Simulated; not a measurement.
# Y2Os4Si4, r2SCAN: a self-consistent calculation at fixed positions

Program: an electronic-structure code (development build), plane waves with its own PAW datasets. The cell is strained, with displaced atoms. It was generated, and needn't be a real material.

## Input

Lengths are in Å, energies in eV and positions fractional. Keys for the starting density, mixing and convergence are left out.

```yaml
crystal:
  lattice:
    - [-2.147989, 6.257558, 4.934145]
    - [4.165027, -0.062256, 0.023819]
    - [2.023477, 2.067238, -4.963447]
  atoms:
    - { symbol: "Y", position: [0.03268, 0.0664, 0.00319] }
    - { symbol: "Y", position: [0.519064, 0.988251, 0.520526] }
    - { symbol: Os, position: [0.377708, 0.172981, 0.880539] }
    - { symbol: Os, position: [0.88709, 0.270528, 0.351813] }
    - { symbol: Os, position: [0.121012, 0.76181, 0.653573] }
    - { symbol: Os, position: [0.62672, 0.681814, 0.155731] }
    - { symbol: Si, position: [0.198014, 0.387657, 0.453696] }
    - { symbol: Si, position: [0.653457, 0.365306, 0.954596] }
    - { symbol: Si, position: [0.326568, 0.575599, 0.140795] }
    - { symbol: Si, position: [0.815837, 0.633815, 0.565296] }
kpoints:
  mp_grid: { grid: [3, 5, 4], shift: [0.0, 0.0, 0.5] }
magnetization:
  spin_polarized: false
scf:
  occupations: { method: gaussian, width: 0.0186 }
  lower_state_search: "off"
hamiltonian:
  pseudopotentials: { kind: paw }
  xc: r2scan
basis:
  ecutwfc: 500
```

## Result

- Free energy: -55870.7681 eV per cell, -5587.0768 eV per atom (its zero depends on the PAW datasets)
- Energy extrapolated to zero smearing: -55870.7675 eV per cell
- Valence electrons: 102
- k-points at the start of the run: 30
- Spin: not polarised

Electrons near each atom are the smooth valence density's integral over a sphere (radii in Å: Y 1.40, Os 1.40, Si 1.40). The spheres may overlap, only waves up to 11 Å⁻¹ are summed, and the values aren't ionic charges.

| Atom | Electrons |
|---|---|
| Y 1 | 8.85 |
| Y 2 | 8.85 |
| Os 3 | 15.25 |
| Os 4 | 15.02 |
| Os 5 | 15.05 |
| Os 6 | 15.31 |
| Si 7 | 4.11 |
| Si 8 | 4.58 |
| Si 9 | 3.96 |
| Si 10 | 3.96 |

Long-wave Fourier components of the smooth valence density, as its integral over the cell times exp(-iG·r), in electrons:

| h k l | d, Å | Re | Im |
|---|---|---|---|
| 1 0 0 | 7.658 | -0.22 | -1.39 |
| 0 0 1 | 5.199 | 0.96 | -1.83 |
| 1 0 -1 | 4.968 | -35.0 | -3.68 |
| 0 1 0 | 3.855 | 7.06 | -2.32 |
| 1 0 1 | 3.847 | 11.5 | -2.44 |
| 2 0 0 | 3.829 | 10.7 | -4.39 |
| 1 -1 -1 | 3.825 | 1.76 | 0.97 |
| 1 -1 0 | 3.712 | -0.72 | -5.32 |
| 0 1 1 | 3.614 | -1.49 | 5.28 |
| 2 0 -1 | 3.577 | -2.22 | -1.06 |
| 2 -1 -1 | 3.257 | -1.04 | 7.00 |
| 1 1 0 | 3.226 | -1.28 | -9.93 |
| 2 -1 0 | 2.988 | -20.0 | 5.94 |
| 1 1 1 | 2.900 | -21.2 | -7.58 |

This state isn't known to be the ground state.
